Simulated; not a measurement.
# Pt6Pu2, PBE: a self-consistent calculation at fixed positions

Program: an electronic-structure code (development build), plane waves with its own PAW datasets. The cell matches entry 1523570 of the Crystallography Open Database, at 1.028 times its volume per atom.

## Input

Lengths are in Å, energies in eV and positions fractional. Keys for the starting density, mixing and convergence are left out.

```yaml
crystal:
  lattice:
    - [4.14272531, 0.0, 0.0]
    - [0.0, 8.28545063, 0.0]
    - [0.0, 0.0, 4.14272531]
  atoms:
    - { symbol: Pt, position: [0.0, 0.25, 0.5] }
    - { symbol: Pt, position: [0.0, 0.75, 0.5] }
    - { symbol: Pt, position: [0.5, 0.0, 0.5] }
    - { symbol: Pt, position: [0.5, 0.5, 0.5] }
    - { symbol: Pt, position: [0.5, 0.25, 0.0] }
    - { symbol: Pt, position: [0.5, 0.75, 0.0] }
    - { symbol: Pu, position: [0.0, 0.0, 0.0] }
    - { symbol: Pu, position: [0.0, 0.5, 0.0] }
kpoints:
  mp_grid: { grid: [4, 2, 4], shift: [0.5, 0.0, 0.5] }
magnetization:
  spin_polarized: true
scf:
  occupations: { method: fermi_dirac }
hamiltonian:
  pseudopotentials: { kind: paw }
  xc: pbe
basis:
  ecutwfc: 420
```

## Result

- Free energy: -105287.5754 eV per cell, -13160.9469 eV per atom (its zero depends on the PAW datasets)
- Energy extrapolated to zero smearing: -105287.2646 eV per cell
- Valence electrons: 140
- k-points at the start of the run: 6
- Spin: collinear
- Total spin moment of the cell: about 8.8 μB

Electrons near each atom are the smooth valence density's integral over a sphere (radii in Å: Pt 1.40, Pu 1.40). The spheres may overlap, only waves up to 11 Å⁻¹ are summed, and the values aren't ionic charges. The spin moments are the program's own, from other spheres that don't overlap.

| Atom | Electrons | Spin moment, μB |
|---|---|---|
| Pt 1 | 17.01 | -0.09 |
| Pt 2 | 17.01 | -0.09 |
| Pt 3 | 17.01 | -0.09 |
| Pt 4 | 17.01 | -0.09 |
| Pt 5 | 17.01 | -0.09 |
| Pt 6 | 17.01 | -0.09 |
| Pu 7 | 13.43 | 4.40 |
| Pu 8 | 13.43 | 4.40 |

Long-wave Fourier components of the smooth valence density, as the integral over the cell of the density times exp(-iG·r), in electrons:

| h k l | d, Å | Re | Im |
|---|---|---|---|
| 0 2 0 | 4.143 | -6.57 | 0.00 |
| 0 0 1 | 4.143 | -6.55 | 0.00 |
| 1 0 0 | 4.143 | -6.55 | 0.00 |
| 0 2 1 | 2.929 | -6.89 | 0.00 |
| 0 2 -1 | 2.929 | -6.89 | 0.00 |
| 1 2 0 | 2.929 | -6.89 | 0.00 |
| 1 -2 0 | 2.929 | -6.89 | 0.00 |
| 1 0 1 | 2.929 | -6.87 | 0.00 |
| 1 0 -1 | 2.929 | -6.87 | 0.00 |
| 1 2 1 | 2.392 | 60.6 | 0.00 |
| 1 2 -1 | 2.392 | 60.6 | 0.00 |
| 1 -2 1 | 2.392 | 60.6 | 0.00 |
| 1 -2 -1 | 2.392 | 60.6 | 0.00 |
| 0 4 0 | 2.071 | 48.1 | 0.00 |

This state isn't known to be the ground state. An open f shell has many self-consistent states, and a run often ends in a higher one.
